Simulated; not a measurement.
# NbNi3, a composed functional: a self-consistent calculation at fixed positions

Program: an electronic-structure code (development build), plane waves with its own PAW datasets. The cell is strained, with displaced atoms. It was generated, and needn't be a real material.

## Input

Lengths are in Å, energies in eV and positions fractional. Keys for the starting density, mixing and convergence are left out.

```yaml
crystal:
  lattice:
    - [-0.011732, 3.567718, -0.021779]
    - [3.625075, -0.011732, 0.026517]
    - [1.779532, 1.800283, -3.667451]
  atoms:
    - { symbol: Nb, position: [0.021008, 0.039478, 0.98723], spin: 1.0 }
    - { symbol: Ni, position: [0.487824, 0.502879, 0.953552], spin: 2.0 }
    - { symbol: Ni, position: [0.785657, 0.32671, 0.4301], spin: 2.0 }
    - { symbol: Ni, position: [0.29485, 0.766116, 0.447956], spin: 2.0 }
kpoints:
  mp_grid: { grid: [3, 3, 3], shift: [0, 0, 0] }
magnetization:
  spin_polarized: true
scf:
  occupations: { method: fermi_dirac }
hamiltonian:
  pseudopotentials: { kind: paw }
  xc: { exchange: pbe, correlation: pbe, exx: { coeff: 0.198 } }
basis:
  ecutwfc: 420
```

## Result

The hybrid ran on the mesh above. Its free energy and density were then corrected to a 6×6×5 mesh, by adding the change that a PBE run showed between the two meshes.

- Free energy: -22068.5115 eV per cell, -5517.1279 eV per atom (its zero depends on the PAW datasets)
- Valence electrons: 67
- k-points at the start of the run: 14
- Spin: collinear, with every site's spin moment under 0.01 μB

Electrons near each atom are the smooth valence density's integral over a sphere (radii in Å: Nb 1.40, Ni 1.38). The spheres may overlap, only waves up to 11 Å⁻¹ are summed, and the values aren't ionic charges.

| Atom | Electrons |
|---|---|
| Nb 1 | 11.67 |
| Ni 2 | 18.23 |
| Ni 3 | 18.18 |
| Ni 4 | 18.16 |

Long-wave Fourier components of the smooth valence density, as the integral over the cell of the density times exp(-iG·r), in electrons:

| h k l | d, Å | Re | Im |
|---|---|---|---|
| 0 0 1 | 3.669 | -5.14 | -6.21 |
| 0 1 0 | 3.269 | -12.2 | -0.02 |
| 0 1 1 | 3.231 | -2.67 | -4.74 |
| 1 0 1 | 3.224 | -3.54 | -5.19 |
| 1 0 0 | 3.193 | -7.70 | -1.85 |
| 1 -1 0 | 2.551 | -6.51 | 0.88 |
| 1 1 1 | 2.534 | -7.57 | 6.68 |
| 1 -1 1 | 2.113 | 33.3 | 13.6 |
| 1 1 0 | 2.087 | 32.8 | -11.9 |
| 1 1 2 | 2.084 | 33.6 | 10.4 |
| 1 -1 -1 | 2.076 | 34.6 | -9.19 |
| 0 1 -1 | 2.042 | -2.50 | -1.26 |
| 1 0 2 | 2.029 | -7.17 | -7.92 |
| 0 1 2 | 2.014 | -6.62 | -6.78 |

This state isn't known to be the ground state.
